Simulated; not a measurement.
# As2Mn2Rb2, LDA: a self-consistent calculation at fixed positions

Program: an electronic-structure code (development build), plane waves with its own PAW datasets. The cell is a slab in vacuum. It was generated, and needn't be a real material.

## Input

Lengths are in Å, energies in eV and positions fractional. Keys for the starting density, mixing and convergence are left out.

```yaml
crystal:
  lattice:
    - [4.491308, 0.0, 0.0]
    - [-0.035954, -8.099429, 0.0]
    - [0.0, 0.0, 19.48292236]
  atoms:
    - { symbol: As, position: [0.003803, 0.176792, 0.54695974] }
    - { symbol: As, position: [0.513302, 0.829988, 0.4476317] }
    - { symbol: Mn, position: [0.997267, 0.997494, 0.43627952] }
    - { symbol: Mn, position: [0.528469, 0.00758, 0.56372048] }
    - { symbol: Rb, position: [0.968799, 0.630392, 0.5572216] }
    - { symbol: Rb, position: [0.51319, 0.38139, 0.43905514] }
kpoints:
  mp_grid: { grid: [4, 3, 1], shift: [0.5, 0.5, 0.0] }
magnetization:
  spin_polarized: false
scf:
  occupations: { method: fermi_dirac }
  lower_state_search: "off"
hamiltonian:
  pseudopotentials: { kind: paw }
  xc: lda
efield:
  axis: 3
  dipole_correction: true
  amplitude: 0.152
basis:
  ecutwfc: 420
```

## Result

- Free energy: -23564.8443 eV per cell, -3927.4740 eV per atom (its zero depends on the PAW datasets)
- Energy extrapolated to zero smearing: -23564.5750 eV per cell
- Valence electrons: 78
- k-points at the start of the run: 6
- Spin: not polarised

Electrons near each atom are the smooth valence density's integral over a sphere (radii in Å: As 1.40, Mn 1.40, Rb 1.40). The spheres may overlap, only waves up to 11 Å⁻¹ are summed, and the values aren't ionic charges.

| Atom | Electrons |
|---|---|
| As 1 | 13.93 |
| As 2 | 13.91 |
| Mn 3 | 14.05 |
| Mn 4 | 14.02 |
| Rb 5 | 7.45 |
| Rb 6 | 7.44 |

Long-wave Fourier components of the smooth valence density, as the integral over the cell of the density times exp(-iG·r), in electrons:

| h k l | d, Å | Re | Im |
|---|---|---|---|
| 0 0 1 | 19.483 | -72.0 | -0.72 |
| 0 0 2 | 9.742 | 55.5 | 1.13 |
| 0 1 0 | 8.099 | 30.5 | -0.33 |
| 0 1 1 | 7.479 | -24.0 | 0.25 |
| 0 1 -1 | 7.479 | -32.4 | 0.53 |
| 0 0 3 | 6.494 | -32.8 | -1.07 |
| 0 1 2 | 6.228 | 13.6 | -0.31 |
| 0 1 -2 | 6.228 | 29.6 | -0.80 |
| 0 1 3 | 5.067 | -1.39 | 0.48 |
| 0 1 -3 | 5.067 | -23.3 | 1.10 |
| 0 0 4 | 4.871 | 8.63 | 0.59 |
| 1 0 0 | 4.491 | 0.16 | 4.89 |
| 1 0 1 | 4.377 | -0.90 | -2.21 |
| 1 0 -1 | 4.377 | 0.26 | -6.77 |

This state isn't known to be the ground state. Spin polarisation was switched off, and a magnetic state may lie much lower.
